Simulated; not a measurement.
# Sb2Mg2Yb, r2SCAN: a self-consistent calculation at fixed positions

Program: an electronic-structure code (development build), plane waves with its own PAW datasets. The cell is a crystal's, with a point defect. It was generated, and needn't be a real material.

## Input

Lengths are in Å, energies in eV and positions fractional. Keys for the starting density, mixing and convergence are left out.

```yaml
crystal:
  lattice:
    - [4.527911, -0.028879, 0.050851]
    - [-2.288965, 3.958214, -0.062697]
    - [0.082454, -0.069786, 7.220575]
  atoms:
    - { symbol: Sb, position: [0.708622, 0.336874, 0.245745] }
    - { symbol: Mg, position: [0.335085, 0.657105, 0.745843] }
    - { symbol: Yb, position: [0.015301, 0.012325, 0.000987] }
    - { symbol: Sb, position: [0.674685, 0.331843, 0.63951] }
    - { symbol: Mg, position: [0.340733, 0.656425, 0.373374] }
kpoints:
  mp_grid: { grid: [5, 5, 3], shift: [0.5, 0.5, 0.5] }
magnetization:
  spin_polarized: false
scf:
  occupations: { method: fermi_dirac }
  lower_state_search: standard
hamiltonian:
  pseudopotentials: { kind: paw }
  xc: r2scan
basis:
  ecutwfc: 500
```

## Result

- Free energy: -30658.1438 eV per cell, -6131.6288 eV per atom (its zero depends on the PAW datasets)
- Energy extrapolated to zero smearing: -30658.0906 eV per cell
- Valence electrons: 74
- k-points at the start of the run: 38
- Spin: not polarised

Electrons near each atom are the smooth valence density's integral over a sphere (radii in Å: Sb 1.40, Mg 1.40, Yb 1.40). The spheres may overlap, only waves up to 11 Å⁻¹ are summed, and the values aren't ionic charges.

| Atom | Electrons |
|---|---|
| Sb 1 | 13.35 |
| Mg 2 | 9.17 |
| Yb 3 | 22.02 |
| Sb 4 | 13.26 |
| Mg 5 | 8.98 |

Long-wave Fourier components of the smooth valence density, as its integral over the cell times exp(-iG·r), in electrons:

| h k l | d, Å | Re | Im |
|---|---|---|---|
| 0 0 1 | 7.218 | 7.23 | -0.63 |
| 1 -1 0 | 3.947 | -1.37 | -2.82 |
| 0 1 0 | 3.943 | -0.99 | -6.92 |
| 1 0 0 | 3.905 | 2.68 | 4.75 |
| 0 0 2 | 3.609 | -1.81 | -3.68 |
| 1 -1 1 | 3.506 | 20.6 | 1.28 |
| 0 1 -1 | 3.488 | 27.5 | -0.67 |
| 1 0 1 | 3.449 | 28.1 | -4.54 |
| 0 1 1 | 3.433 | 19.8 | -0.51 |
| 1 -1 -1 | 3.422 | 25.7 | -1.57 |
| 1 0 -1 | 3.420 | 18.4 | -0.48 |
| 1 -1 2 | 2.703 | 12.1 | 2.56 |
| 0 1 -2 | 2.688 | 36.6 | 0.90 |
| 1 0 2 | 2.664 | 34.1 | -4.56 |

This state isn't known to be the ground state.
